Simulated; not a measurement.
# ZnS, revPBE: a self-consistent calculation at fixed positions

Program: an electronic-structure code (development build), plane waves with its own PAW datasets. The system is an isolated atom, molecule or cluster in a periodic box.

## Input

Lengths are in Å, energies in eV and positions fractional. Keys for the starting density, mixing and convergence are left out.

```yaml
crystal:
  lattice:
    - [11.692321, 0.0, 0.0]
    - [0.0, 8.992049, 0.0]
    - [0.0, 0.0, 12.942956]
  atoms:
    - { symbol: Zn, position: [0.422219, 0.203621, 0.704862] }
    - { symbol: S, position: [0.320003, 0.128615, 0.600023] }
kpoints:
  mp_grid: { grid: [1, 1, 1], shift: [0.0, 0.0, 0.0] }
magnetization:
  spin_polarized: false
scf:
  occupations: { method: fermi_dirac }
  lower_state_search: "off"
hamiltonian:
  pseudopotentials: { kind: paw }
  xc: revpbe
basis:
  ecutwfc: 420
```

## Result

- Free energy: -4225.2020 eV per cell, -2112.6010 eV per atom (its zero depends on the PAW datasets)
- Energy extrapolated to zero smearing: -4225.1872 eV per cell
- Valence electrons: 18
- k-points at the start of the run: 1
- Spin: not polarised

Electrons near each atom are the smooth valence density's integral over a sphere (radii in Å: Zn 1.40, S 1.32). The spheres may overlap, only waves up to 11 Å⁻¹ are summed, and the values aren't ionic charges.

| Atom | Electrons |
|---|---|
| Zn 1 | 11.30 |
| S 2 | 5.34 |

Long-wave Fourier components of the smooth valence density, as its integral over the cell times exp(-iG·r), in electrons:

| h k l | d, Å | Re | Im |
|---|---|---|---|
| 0 0 1 | 12.943 | -8.17 | 14.5 |
| 1 0 0 | 11.692 | -12.5 | -10.8 |
| 0 1 0 | 8.992 | 7.19 | -14.8 |
| 1 0 1 | 8.676 | 12.9 | -5.09 |
| 1 0 -1 | 8.676 | -3.31 | 16.4 |
| 0 1 1 | 7.385 | 8.37 | 11.5 |
| 0 1 -1 | 7.385 | -16.2 | 0.89 |
| 1 1 0 | 7.128 | -12.9 | 5.92 |
| 1 -1 0 | 7.128 | 4.05 | -15.6 |
| 0 0 2 | 6.471 | -7.36 | -10.9 |
| 1 1 1 | 6.244 | -0.01 | -11.1 |
| 1 1 -1 | 6.244 | 12.3 | 9.22 |
| 1 -1 1 | 6.244 | 10.7 | 9.91 |
| 1 -1 -1 | 6.244 | -14.8 | 3.71 |

This state isn't known to be the ground state.
